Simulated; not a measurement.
# C5NOH7, a composed functional: a self-consistent calculation at fixed positions

Program: an electronic-structure code (development build), plane waves with its own PAW datasets. The system is an isolated atom, molecule or cluster in a periodic box.

## Input

Lengths are in Å, energies in eV and positions fractional. Keys for the starting density, mixing and convergence are left out.

```yaml
crystal:
  lattice:
    - [16.112581, 0.0, 0.0]
    - [0.0, 13.468494, 0.0]
    - [0.0, 0.0, 14.306562]
  atoms:
    - { symbol: C, position: [0.451434715, 0.428102163, 0.548225412] }
    - { symbol: C, position: [0.379147072, 0.410999094, 0.570704092] }
    - { symbol: C, position: [0.535771778, 0.471089374, 0.517762837] }
    - { symbol: C, position: [0.575418287, 0.430955684, 0.44666491] }
    - { symbol: "N", position: [0.658166934, 0.470098185, 0.417829053] }
    - { symbol: O, position: [0.643496112, 0.53668592, 0.354244847] }
    - { symbol: C, position: [0.576496992, 0.551086834, 0.576919806] }
    - { symbol: H, position: [0.314538425, 0.386588074, 0.593382994] }
    - { symbol: H, position: [0.546665321, 0.376287499, 0.407498437] }
    - { symbol: H, position: [0.685461575, 0.413891972, 0.379261884] }
    - { symbol: H, position: [0.630976668, 0.597968501, 0.392992163] }
    - { symbol: H, position: [0.552063011, 0.550575479, 0.645755153] }
    - { symbol: H, position: [0.561016098, 0.623712501, 0.54280254] }
    - { symbol: H, position: [0.641071391, 0.539061181, 0.575222446] }
kpoints:
  mp_grid: { grid: [1, 1, 1], shift: [0.0, 0.0, 0.0] }
magnetization:
  spin_polarized: false
scf:
  occupations: { method: fermi_dirac }
  lower_state_search: "off"
hamiltonian:
  pseudopotentials: { kind: paw }
  xc:
    exchange: { pbe: { weight: 1.0, kappa: 0.731, mu: 0.1475 } }
    correlation: { pbe: { weight: 1.0, beta: 0.0795 } }
basis:
  ecutwfc: 420
```

## Result

- Free energy: -2276.4820 eV per cell, -162.6059 eV per atom (its zero depends on the PAW datasets)
- Energy extrapolated to zero smearing: -2276.4820 eV per cell
- Valence electrons: 38
- k-points at the start of the run: 1
- Spin: not polarised

Electrons near each atom are the smooth valence density's integral over a sphere (radii in Å: C 1.06, N 1.02, O 0.95, H 0.66). The spheres may overlap, only waves up to 11 Å⁻¹ are summed, and the values aren't ionic charges.

| Atom | Electrons |
|---|---|
| C 1 | 4.41 |
| C 2 | 4.36 |
| C 3 | 4.61 |
| C 4 | 4.75 |
| N 5 | 5.76 |
| O 6 | 6.09 |
| C 7 | 4.68 |
| H 8 | 0.76 |
| H 9 | 0.94 |
| H 10 | 0.95 |
| H 11 | 0.95 |
| H 12 | 0.90 |
| H 13 | 0.83 |
| H 14 | 0.91 |

Long-wave Fourier components of the smooth valence density, as its integral over the cell times exp(-iG·r), in electrons:

| h k l | d, Å | Re | Im |
|---|---|---|---|
| 1 0 0 | 16.113 | -28.6 | 11.8 |
| 0 0 1 | 14.307 | -31.6 | -3.10 |
| 0 1 0 | 13.469 | -34.1 | -4.48 |
| 1 0 1 | 10.698 | 32.0 | -8.03 |
| 1 0 -1 | 10.698 | 16.5 | -9.45 |
| 1 1 0 | 10.334 | 22.9 | -7.91 |
| 1 -1 0 | 10.334 | 28.3 | -14.9 |
| 0 1 1 | 9.807 | 28.8 | 7.72 |
| 0 1 -1 | 9.807 | 27.8 | 1.30 |
| 1 1 1 | 8.377 | -26.7 | 2.76 |
| 1 1 -1 | 8.377 | -12.5 | 7.18 |
| 1 -1 1 | 8.377 | -30.6 | 12.5 |
| 1 -1 -1 | 8.377 | -16.8 | 11.5 |
| 2 0 0 | 8.056 | 8.32 | -15.1 |

This state isn't known to be the ground state.
